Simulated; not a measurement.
# Ir4Lu4Si4, a composed functional: a self-consistent calculation at fixed positions

Program: an electronic-structure code (development build), plane waves with its own PAW datasets. The cell is strained, with displaced atoms. It was generated, and needn't be a real material.

## Input

Lengths are in Å, energies in eV and positions fractional. Keys for the starting density, mixing and convergence are left out.

```yaml
crystal:
  lattice:
    - [6.806625, 0.026699, 0.097837]
    - [0.016602, 4.326671, 0.005647]
    - [0.109418, 0.010156, 7.556912]
  atoms:
    - { symbol: Ir, position: [0.353544, 0.23484, 0.440374] }
    - { symbol: Ir, position: [0.155683, 0.757246, 0.931853] }
    - { symbol: Ir, position: [0.842844, 0.260267, 0.056861] }
    - { symbol: Ir, position: [0.66638, 0.774961, 0.569144] }
    - { symbol: Lu, position: [0.981907, 0.272646, 0.689156] }
    - { symbol: Lu, position: [0.514558, 0.780134, 0.187728] }
    - { symbol: Lu, position: [0.482467, 0.236344, 0.816728] }
    - { symbol: Lu, position: [0.004999, 0.747338, 0.319275] }
    - { symbol: Si, position: [0.219704, 0.242437, 0.115935] }
    - { symbol: Si, position: [0.285328, 0.750267, 0.608088] }
    - { symbol: Si, position: [0.703298, 0.273078, 0.388426] }
    - { symbol: Si, position: [0.800384, 0.763202, 0.898932] }
kpoints:
  mp_grid: { grid: [3, 4, 3], shift: [0.0, 0.5, 0.5] }
magnetization:
  spin_polarized: false
scf:
  occupations: { method: fermi_dirac }
  lower_state_search: "off"
hamiltonian:
  pseudopotentials: { kind: paw }
  xc: { exchange: { rpbe: 0.24, slater: 0.76 }, correlation: pbe }
basis:
  ecutwfc: 420
```

## Result

- Free energy: -107049.4190 eV per cell, -8920.7849 eV per atom (its zero depends on the PAW datasets)
- Energy extrapolated to zero smearing: -107049.3362 eV per cell
- Valence electrons: 184
- k-points at the start of the run: 18
- Spin: not polarised

Electrons near each atom are the smooth valence density's integral over a sphere (radii in Å: Ir 1.40, Lu 1.40, Si 1.40). The spheres may overlap, only waves up to 11 Å⁻¹ are summed, and the values aren't ionic charges.

| Atom | Electrons |
|---|---|
| Ir 1 | 16.02 |
| Ir 2 | 15.98 |
| Ir 3 | 15.98 |
| Ir 4 | 15.95 |
| Lu 5 | 22.92 |
| Lu 6 | 22.92 |
| Lu 7 | 22.90 |
| Lu 8 | 22.89 |
| Si 9 | 3.43 |
| Si 10 | 3.50 |
| Si 11 | 3.58 |
| Si 12 | 3.63 |

Long-wave Fourier components of the smooth valence density, as its integral over the cell times exp(-iG·r), in electrons:

| h k l | d, Å | Re | Im |
|---|---|---|---|
| 0 0 1 | 7.554 | 0.02 | 1.83 |
| 1 0 0 | 6.804 | 0.08 | 2.44 |
| 1 0 1 | 5.130 | -2.32 | 0.69 |
| 1 0 -1 | 4.985 | -4.16 | -2.52 |
| 0 1 0 | 4.327 | 5.38 | -0.17 |
| 0 0 2 | 3.777 | -18.1 | 2.33 |
| 0 1 1 | 3.759 | 47.8 | -4.55 |
| 0 1 -1 | 3.750 | -46.6 | 1.51 |
| 1 1 0 | 3.664 | -10.7 | 1.53 |
| 1 -1 0 | 3.638 | -8.89 | -2.96 |
| 2 0 0 | 3.402 | 50.1 | 4.83 |
| 1 0 2 | 3.344 | 25.8 | 1.04 |
| 1 1 1 | 3.320 | 27.0 | -2.07 |
| 1 -1 1 | 3.295 | -27.0 | -0.77 |

This state isn't known to be the ground state.
